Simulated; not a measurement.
# I2Sn2Na4S8, r2SCAN: a self-consistent calculation at fixed positions

Program: an electronic-structure code (development build), plane waves with its own PAW datasets. The cell is a slab in vacuum. It was generated, and needn't be a real material.

## Input

Lengths are in Å, energies in eV and positions fractional. Keys for the starting density, mixing and convergence are left out.

```yaml
crystal:
  lattice:
    - [6.936781, 0.0, 0.0]
    - [3.497421, -6.023541, 0.0]
    - [0.0, 0.0, 27.54237299]
  atoms:
    - { symbol: I, position: [0.94523, 0.400316, 0.33304959] }
    - { symbol: I, position: [0.621758, 0.13644, 0.5370642] }
    - { symbol: Sn, position: [0.944524, 0.407909, 0.49375659] }
    - { symbol: Sn, position: [0.637442, 0.111294, 0.69138462] }
    - { symbol: Na, position: [0.67951, 0.07752, 0.38195546] }
    - { symbol: Na, position: [0.316206, 0.768648, 0.59167239] }
    - { symbol: Na, position: [0.282509, 0.76212, 0.4317995] }
    - { symbol: Na, position: [0.958242, 0.461669, 0.63513317] }
    - { symbol: S, position: [0.62373, 0.780499, 0.30861538] }
    - { symbol: S, position: [0.261361, 0.497566, 0.50545341] }
    - { symbol: S, position: [0.918802, 0.217351, 0.42123316] }
    - { symbol: S, position: [0.60742, 0.863072, 0.61585602] }
    - { symbol: S, position: [0.249891, 0.54756, 0.36550616] }
    - { symbol: S, position: [0.906126, 0.193624, 0.5557936] }
    - { symbol: S, position: [0.634784, 0.83247, 0.46863395] }
    - { symbol: S, position: [0.280274, 0.480822, 0.68964312] }
kpoints:
  mp_grid: { grid: [3, 3, 1], shift: [0.0, 0.0, 0.0] }
magnetization:
  spin_polarized: false
scf:
  occupations: { method: gaussian, width: 0.246 }
  lower_state_search: "off"
hamiltonian:
  pseudopotentials: { kind: paw }
  xc: r2scan
efield:
  axis: 3
  dipole_correction: true
basis:
  ecutwfc: 500
```

## Result

- Free energy: -40334.3485 eV per cell, -2520.8968 eV per atom (its zero depends on the PAW datasets)
- Energy extrapolated to zero smearing: -40334.1828 eV per cell
- Valence electrons: 146
- k-points at the start of the run: 5
- Spin: not polarised

Electrons near each atom are the smooth valence density's integral over a sphere (radii in Å: I 1.40, Sn 1.40, Na 1.40, S 1.32). The spheres may overlap, only waves up to 11 Å⁻¹ are summed, and the values aren't ionic charges.

| Atom | Electrons |
|---|---|
| I 1 | 14.86 |
| I 2 | 15.07 |
| Sn 3 | 12.17 |
| Sn 4 | 11.99 |
| Na 5 | 8.20 |
| Na 6 | 8.22 |
| Na 7 | 8.33 |
| Na 8 | 8.23 |
| S 9 | 4.99 |
| S 10 | 5.19 |
| S 11 | 5.28 |
| S 12 | 5.24 |
| S 13 | 5.03 |
| S 14 | 5.51 |
| S 15 | 5.14 |
| S 16 | 5.17 |

Long-wave Fourier components of the smooth valence density, as its integral over the cell times exp(-iG·r), in electrons:

| h k l | d, Å | Re | Im |
|---|---|---|---|
| 0 0 1 | 27.542 | -107 | 1.22 |
| 0 0 2 | 13.771 | 28.9 | 0.34 |
| 0 0 3 | 9.181 | 18.1 | -0.69 |
| 0 0 4 | 6.886 | -9.72 | -4.88 |
| 1 1 0 | 6.024 | -11.2 | 6.41 |
| 0 1 0 | 6.024 | -7.80 | -18.4 |
| 1 0 0 | 5.999 | 2.25 | 22.4 |
| 1 1 1 | 5.885 | -15.6 | 0.60 |
| 1 1 -1 | 5.885 | 23.5 | -5.16 |
| 0 1 1 | 5.885 | 7.72 | 23.2 |
| 0 1 -1 | 5.885 | 0.45 | 2.56 |
| 1 0 1 | 5.862 | -1.68 | -29.4 |
| 1 0 -1 | 5.862 | -3.66 | 0.31 |
| 1 1 2 | 5.519 | 21.7 | -2.70 |

This state isn't known to be the ground state.
